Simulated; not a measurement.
# Pr2Co2AlC, PBE +U: a self-consistent calculation at fixed positions

Program: an electronic-structure code (development build), plane waves with its own PAW datasets. The cell matches entry 7713550 of the Crystallography Open Database, at 1.011 times its volume per atom.

## Input

Lengths are in Å, energies in eV and positions fractional. Keys for the starting density, mixing and convergence are left out.

```yaml
crystal:
  lattice:
    - [-2.07200766, 3.06871912, 4.43808083]
    - [2.07200766, -3.06871912, 4.43808083]
    - [2.07200766, 3.06871912, -4.43808083]
  atoms:
    - { symbol: Pr, position: [0.19019, 0.69019, 0.5] }
    - { symbol: Pr, position: [0.80981, 0.30981, 0.5] }
    - { symbol: Co, position: [0.29263, 0.0, 0.29263] }
    - { symbol: Co, position: [0.70737, 0.0, 0.70737] }
    - { symbol: Al, position: [0.5, 0.5, 0.0] }
    - { symbol: C, position: [0.0, 0.0, 0.0] }
kpoints:
  mp_grid: { grid: [4, 5, 5], shift: [0.0, 0.5, 0.5] }
magnetization:
  spin_polarized: true
scf:
  occupations: { method: fermi_dirac }
hamiltonian:
  pseudopotentials: { kind: paw }
  xc: pbe
  hubbard: { projectors: atomic, sites: [{ species: Pr, l: f, u_eff: 4.93 }] }
basis:
  ecutwfc: 420
```

## Result

- Free energy: -24910.4847 eV per cell, -4151.7474 eV per atom (its zero depends on the PAW datasets)
- Energy extrapolated to zero smearing: -24910.4145 eV per cell
- Valence electrons: 67
- k-points at the start of the run: 51
- Spin: collinear
- Total spin moment of the cell: about 4.2 μB

Electrons near each atom are the smooth valence density's integral over a sphere (radii in Å: Pr 1.40, Co 1.39, Al 1.40, C 1.06). The spheres may overlap, only waves up to 11 Å⁻¹ are summed, and the values aren't ionic charges. The spin moments are the program's own, from other spheres that don't overlap.

| Atom | Electrons | Spin moment, μB |
|---|---|---|
| Pr 1 | 10.40 | 1.98 |
| Pr 2 | 10.40 | 1.98 |
| Co 3 | 17.16 | -0.06 |
| Co 4 | 17.16 | -0.06 |
| Al 5 | 2.28 | 0.00 |
| C 6 | 3.94 | -0.01 |

Long-wave Fourier components of the smooth valence density, as its integral over the cell times exp(-iG·r), in electrons:

| h k l | d, Å | Re | Im |
|---|---|---|---|
| 0 1 -1 | 5.048 | 0.36 | 0.00 |
| 1 0 0 | 5.048 | 0.36 | 0.00 |
| 1 1 -1 | 4.438 | 21.8 | 0.00 |
| 1 0 -1 | 3.755 | 24.3 | 0.00 |
| 0 1 0 | 3.755 | 24.3 | 0.00 |
| 0 0 1 | 3.434 | -16.9 | 0.00 |
| 1 -1 0 | 3.434 | -16.9 | 0.00 |
| 1 -1 1 | 3.069 | -7.45 | 0.00 |
| 0 2 -1 | 2.716 | 3.10 | 0.00 |
| 1 1 0 | 2.716 | 3.10 | 0.00 |
| 1 1 -2 | 2.716 | 3.10 | 0.00 |
| 2 0 -1 | 2.716 | 3.10 | 0.00 |
| 1 2 -2 | 2.665 | -12.8 | 0.00 |
| 2 1 -1 | 2.665 | -12.8 | 0.00 |

This state isn't known to be the ground state. An open f shell has many self-consistent states, and a run often ends in a higher one.
